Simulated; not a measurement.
# O6Re2TeMg, a composed functional: a self-consistent calculation at fixed positions

Program: an electronic-structure code (development build), plane waves with its own PAW datasets. The cell is a known structure type with other elements put in, at an estimated volume. It was generated, and needn't be a real material.

## Input

Lengths are in Å, energies in eV and positions fractional. Keys for the starting density, mixing and convergence are left out.

```yaml
crystal:
  lattice:
    - [0.0, 3.738816, 3.738816]
    - [3.738816, 0.0, 3.738816]
    - [3.738816, 3.738816, 0.0]
  atoms:
    - { symbol: O, position: [0.7392, 0.2608, 0.2608] }
    - { symbol: O, position: [0.2608, 0.7392, 0.2608] }
    - { symbol: O, position: [0.2608, 0.7392, 0.7392] }
    - { symbol: O, position: [0.7392, 0.2608, 0.7392] }
    - { symbol: O, position: [0.2608, 0.2608, 0.7392] }
    - { symbol: O, position: [0.7392, 0.7392, 0.2608] }
    - { symbol: Re, position: [0.25, 0.25, 0.25] }
    - { symbol: Re, position: [0.75, 0.75, 0.75] }
    - { symbol: Te, position: [0.5, 0.5, 0.5] }
    - { symbol: Mg, position: [0.0, 0.0, 0.0] }
kpoints:
  mp_grid: { grid: [4, 4, 4], shift: [0.0, 0.0, 0.0] }
magnetization:
  spin_polarized: false
scf:
  occupations: { method: fermi_dirac }
  lower_state_search: "off"
hamiltonian:
  pseudopotentials: { kind: paw }
  xc:
    exchange: { pbe: { weight: 1.0, kappa: 1.212, mu: 0.1343 } }
    correlation: { pbe: { weight: 1.0, beta: 0.0363 } }
basis:
  ecutwfc: 420
```

## Result

- Free energy: -33728.0856 eV per cell, -3372.8086 eV per atom (its zero depends on the PAW datasets)
- Energy extrapolated to zero smearing: -33727.8711 eV per cell
- Valence electrons: 92
- k-points at the start of the run: 8
- Spin: not polarised

Electrons near each atom are the smooth valence density's integral over a sphere (radii in Å: O 0.95, Re 1.40, Te 1.40, Mg 1.40). The spheres may overlap, only waves up to 11 Å⁻¹ are summed, and the values aren't ionic charges.

| Atom | Electrons |
|---|---|
| O 1 | 5.84 |
| O 2 | 5.84 |
| O 3 | 5.84 |
| O 4 | 5.84 |
| O 5 | 5.84 |
| O 6 | 5.84 |
| Re 7 | 13.11 |
| Re 8 | 13.11 |
| Te 9 | 17.17 |
| Mg 10 | 10.52 |

Long-wave Fourier components of the smooth valence density, as its integral over the cell times exp(-iG·r), in electrons:

| h k l | d, Å | Re | Im |
|---|---|---|---|
| 0 0 1 | 4.317 | -5.64 | 0.00 |
| 0 1 0 | 4.317 | -5.64 | 0.00 |
| 1 0 0 | 4.317 | -5.64 | 0.00 |
| 1 1 1 | 4.317 | -5.64 | 0.00 |
| 0 1 1 | 3.739 | 8.66 | 0.00 |
| 1 0 1 | 3.739 | 8.66 | 0.00 |
| 1 1 0 | 3.739 | 8.66 | 0.00 |
| 0 1 -1 | 2.644 | 21.1 | 0.00 |
| 1 0 -1 | 2.644 | 21.1 | 0.00 |
| 1 1 2 | 2.644 | 21.1 | 0.00 |
| 1 -1 0 | 2.644 | 21.1 | 0.00 |
| 1 2 1 | 2.644 | 21.1 | 0.00 |
| 2 1 1 | 2.644 | 21.1 | 0.00 |
| 0 1 2 | 2.255 | -0.33 | 0.00 |

This state isn't known to be the ground state.
